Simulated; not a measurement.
# OsC2N2S2, PBEsol with spin-orbit coupling: a self-consistent calculation at fixed positions

Program: an electronic-structure code (development build), plane waves with its own PAW datasets. The cell is a known structure type with other elements put in, then strained and with its atoms displaced. It was generated, and needn't be a real material.

## Input

Lengths are in Å, energies in eV and positions fractional. Keys for the starting density, mixing and convergence are left out.

```yaml
crystal:
  lattice:
    - [0.036832, 3.611499, 0.074957]
    - [5.443477, -1.753435, -0.111486]
    - [1.727524, -0.103569, -6.140862]
  atoms:
    - { symbol: Os, position: [0.005287, 0.000362, 0.99983] }
    - { symbol: C, position: [0.765533, 0.518508, 0.773308] }
    - { symbol: C, position: [0.247588, 0.488032, 0.226285] }
    - { symbol: "N", position: [0.853888, 0.718682, 0.829659] }
    - { symbol: "N", position: [0.132085, 0.28869, 0.176217] }
    - { symbol: S, position: [0.604336, 0.220653, 0.736472] }
    - { symbol: S, position: [0.386432, 0.777118, 0.262749] }
kpoints:
  mp_grid: { grid: [5, 4, 3], shift: [0.0, 0.0, 0.5] }
magnetization:
  noncollinear: true
  spin_orbit: true
scf:
  occupations: { method: gaussian, width: 0.1502 }
hamiltonian:
  pseudopotentials: { kind: paw_fr }
  xc: pbesol
basis:
  ecutwfc: 420
```

## Result

- Free energy: -14296.6375 eV per cell, -2042.3768 eV per atom (its zero depends on the PAW datasets)
- Energy extrapolated to zero smearing: -14296.6375 eV per cell
- Valence electrons: 46
- k-points at the start of the run: 31
- Spin: spinor wavefunctions, with every site's spin moment under 0.01 μB

Electrons near each atom are the smooth valence density's integral over a sphere (radii in Å: Os 1.40, C 1.06, N 1.02, S 1.32). The spheres may overlap, only waves up to 11 Å⁻¹ are summed, and the values aren't ionic charges.

| Atom | Electrons |
|---|---|
| Os 1 | 14.73 |
| C 2 | 4.48 |
| C 3 | 4.64 |
| N 4 | 5.14 |
| N 5 | 5.17 |
| S 6 | 5.57 |
| S 7 | 5.67 |

Long-wave Fourier components of the smooth valence density, as its integral over the cell times exp(-iG·r), in electrons:

| h k l | d, Å | Re | Im |
|---|---|---|---|
| 0 0 1 | 6.113 | 18.2 | -0.07 |
| 0 1 0 | 5.236 | 6.29 | 0.16 |
| 0 1 1 | 4.690 | 10.8 | 0.43 |
| 0 1 -1 | 3.513 | 9.40 | -0.09 |
| 1 0 0 | 3.444 | 10.4 | -0.30 |
| 1 -1 0 | 3.381 | 10.1 | -0.11 |
| 1 -1 -1 | 3.136 | -1.17 | -0.53 |
| 1 0 1 | 3.074 | -0.75 | -0.29 |
| 0 0 2 | 3.057 | -3.92 | 0.13 |
| 0 1 2 | 3.043 | 7.14 | 0.19 |
| 1 0 -1 | 2.933 | 22.7 | -0.02 |
| 1 -1 1 | 2.808 | 21.7 | 0.04 |
| 0 2 1 | 2.701 | 11.1 | -0.02 |
| 0 2 0 | 2.618 | 2.32 | 0.01 |

This state isn't known to be the ground state.
